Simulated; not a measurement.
# B8Zr4, PBE: a self-consistent calculation at fixed positions

Program: an electronic-structure code (development build), plane waves with its own PAW datasets. The cell is disordered. It was generated, and needn't be a real material.

## Input

Lengths are in Å, energies in eV and positions fractional. Keys for the starting density, mixing and convergence are left out.

```yaml
crystal:
  lattice:
    - [5.315935, 0.157596, 0.532484]
    - [-0.117851, 5.249552, 0.440381]
    - [-1.025949, 0.263674, 4.155988]
  atoms:
    - { symbol: B, position: [0.689052, 0.999345, 0.266] }
    - { symbol: B, position: [0.244309, 0.763477, 0.019096] }
    - { symbol: B, position: [0.57423, 0.409054, 0.753191] }
    - { symbol: B, position: [0.578486, 0.297077, 0.401278] }
    - { symbol: B, position: [0.887455, 0.195309, 0.456453] }
    - { symbol: B, position: [0.421, 0.178875, 0.967396] }
    - { symbol: B, position: [0.523372, 0.683951, 0.261127] }
    - { symbol: B, position: [0.96845, 0.876357, 0.512096] }
    - { symbol: Zr, position: [0.004491, 0.18198, 0.979211] }
    - { symbol: Zr, position: [0.383144, 0.942486, 0.572739] }
    - { symbol: Zr, position: [0.830743, 0.692401, 0.956962] }
    - { symbol: Zr, position: [0.201468, 0.469668, 0.439145] }
kpoints:
  mp_grid: { grid: [4, 4, 4], shift: [0.5, 0.5, 0.5] }
magnetization:
  spin_polarized: false
scf:
  occupations: { method: fermi_dirac }
  lower_state_search: "off"
hamiltonian:
  pseudopotentials: { kind: paw }
  xc: pbe
basis:
  ecutwfc: 420
```

## Result

- Free energy: -17974.5866 eV per cell, -1497.8822 eV per atom (its zero depends on the PAW datasets)
- Energy extrapolated to zero smearing: -17974.5056 eV per cell
- Valence electrons: 72
- k-points at the start of the run: 32
- Spin: not polarised

Electrons near each atom are the smooth valence density's integral over a sphere (radii in Å: B 1.15, Zr 1.40). The spheres may overlap, only waves up to 11 Å⁻¹ are summed, and the values aren't ionic charges.

| Atom | Electrons |
|---|---|
| B 1 | 3.57 |
| B 2 | 3.19 |
| B 3 | 3.26 |
| B 4 | 3.42 |
| B 5 | 3.66 |
| B 6 | 3.17 |
| B 7 | 3.30 |
| B 8 | 3.30 |
| Zr 9 | 10.81 |
| Zr 10 | 10.92 |
| Zr 11 | 10.82 |
| Zr 12 | 10.94 |

Long-wave Fourier components of the smooth valence density, as its integral over the cell times exp(-iG·r), in electrons:

| h k l | d, Å | Re | Im |
|---|---|---|---|
| 1 0 0 | 5.289 | 4.56 | -4.17 |
| 0 1 0 | 5.208 | 2.49 | 0.10 |
| 0 0 1 | 4.198 | -0.84 | 0.34 |
| 1 1 0 | 3.781 | -5.50 | -2.93 |
| 1 -1 0 | 3.644 | 0.34 | 4.20 |
| 1 0 -1 | 3.545 | 10.5 | 11.7 |
| 0 1 1 | 3.541 | -0.64 | 3.97 |
| 1 -1 -1 | 3.082 | 2.80 | -4.32 |
| 1 0 1 | 3.080 | 8.59 | 10.0 |
| 0 1 -1 | 3.051 | 1.10 | -2.05 |
| 1 1 1 | 2.820 | 3.72 | -5.93 |
| 1 1 -1 | 2.800 | -4.97 | -3.91 |
| 2 0 0 | 2.644 | 1.10 | 5.82 |
| 0 2 0 | 2.604 | -1.47 | -1.39 |

This state isn't known to be the ground state.
